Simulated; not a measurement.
# Au4Pb2P4, r2SCAN: a self-consistent calculation at fixed positions

Program: an electronic-structure code (development build), plane waves with its own PAW datasets. The cell is a slab in vacuum. It was generated, and needn't be a real material.

## Input

Lengths are in Å, energies in eV and positions fractional. Keys for the starting density, mixing and convergence are left out.

```yaml
crystal:
  lattice:
    - [11.723351, 0.0, 0.0]
    - [0.304676, -6.004384, 0.0]
    - [0.0, 0.0, 10.54297]
  atoms:
    - { symbol: Au, position: [0.828811, 0.665163, 0.254183] }
    - { symbol: Au, position: [0.310684, 0.553805, 0.261042] }
    - { symbol: Au, position: [0.026429, 0.059151, 0.112637] }
    - { symbol: Au, position: [0.557711, 0.136289, 0.260634] }
    - { symbol: Pb, position: [0.774817, 0.086982, 0.032474] }
    - { symbol: Pb, position: [0.295216, 0.043488, 0.190438] }
    - { symbol: P, position: [0.004802, 0.663774, 0.173893] }
    - { symbol: P, position: [0.511516, 0.513055, 0.20689] }
    - { symbol: P, position: [0.065245, 0.45173, 0.040191] }
    - { symbol: P, position: [0.552377, 0.600406, 0.032061] }
kpoints:
  mp_grid: { grid: [2, 3, 1], shift: [0.5, 0.5, 0.0] }
magnetization:
  spin_polarized: false
scf:
  occupations: { method: fermi_dirac, width: 0.0281 }
  lower_state_search: "off"
hamiltonian:
  pseudopotentials: { kind: paw }
  xc: r2scan
basis:
  ecutwfc: 500
```

## Result

- Free energy: -79524.1060 eV per cell, -7952.4106 eV per atom (its zero depends on the PAW datasets)
- Energy extrapolated to zero smearing: -79524.0964 eV per cell
- Valence electrons: 124
- k-points at the start of the run: 3
- Spin: not polarised

Electrons near each atom are the smooth valence density's integral over a sphere (radii in Å: Au 1.40, Pb 1.40, P 1.39). The spheres may overlap, only waves up to 11 Å⁻¹ are summed, and the values aren't ionic charges.

| Atom | Electrons |
|---|---|
| Au 1 | 17.81 |
| Au 2 | 17.77 |
| Au 3 | 17.79 |
| Au 4 | 17.74 |
| Pb 5 | 11.73 |
| Pb 6 | 11.79 |
| P 7 | 4.91 |
| P 8 | 4.79 |
| P 9 | 4.51 |
| P 10 | 4.45 |

Long-wave Fourier components of the smooth valence density, as its integral over the cell times exp(-iG·r), in electrons:

| h k l | d, Å | Re | Im |
|---|---|---|---|
| 1 0 0 | 11.708 | 1.01 | 2.73 |
| 0 0 1 | 10.543 | 40.8 | -91.8 |
| 1 0 1 | 7.835 | 10.8 | 11.7 |
| 1 0 -1 | 7.835 | 20.7 | -0.88 |
| 0 1 0 | 6.004 | 10.4 | -3.06 |
| 2 0 0 | 5.854 | -0.03 | 12.6 |
| 1 1 0 | 5.456 | 4.53 | 17.7 |
| 0 0 2 | 5.271 | -42.1 | -30.5 |
| 1 -1 0 | 5.236 | 8.54 | -2.29 |
| 0 1 1 | 5.218 | 19.4 | -10.6 |
| 0 1 -1 | 5.218 | 14.4 | -6.17 |
| 2 0 1 | 5.118 | 20.7 | -2.44 |
| 2 0 -1 | 5.118 | -8.90 | -5.47 |
| 1 1 1 | 4.846 | 29.3 | -0.01 |

This state isn't known to be the ground state.
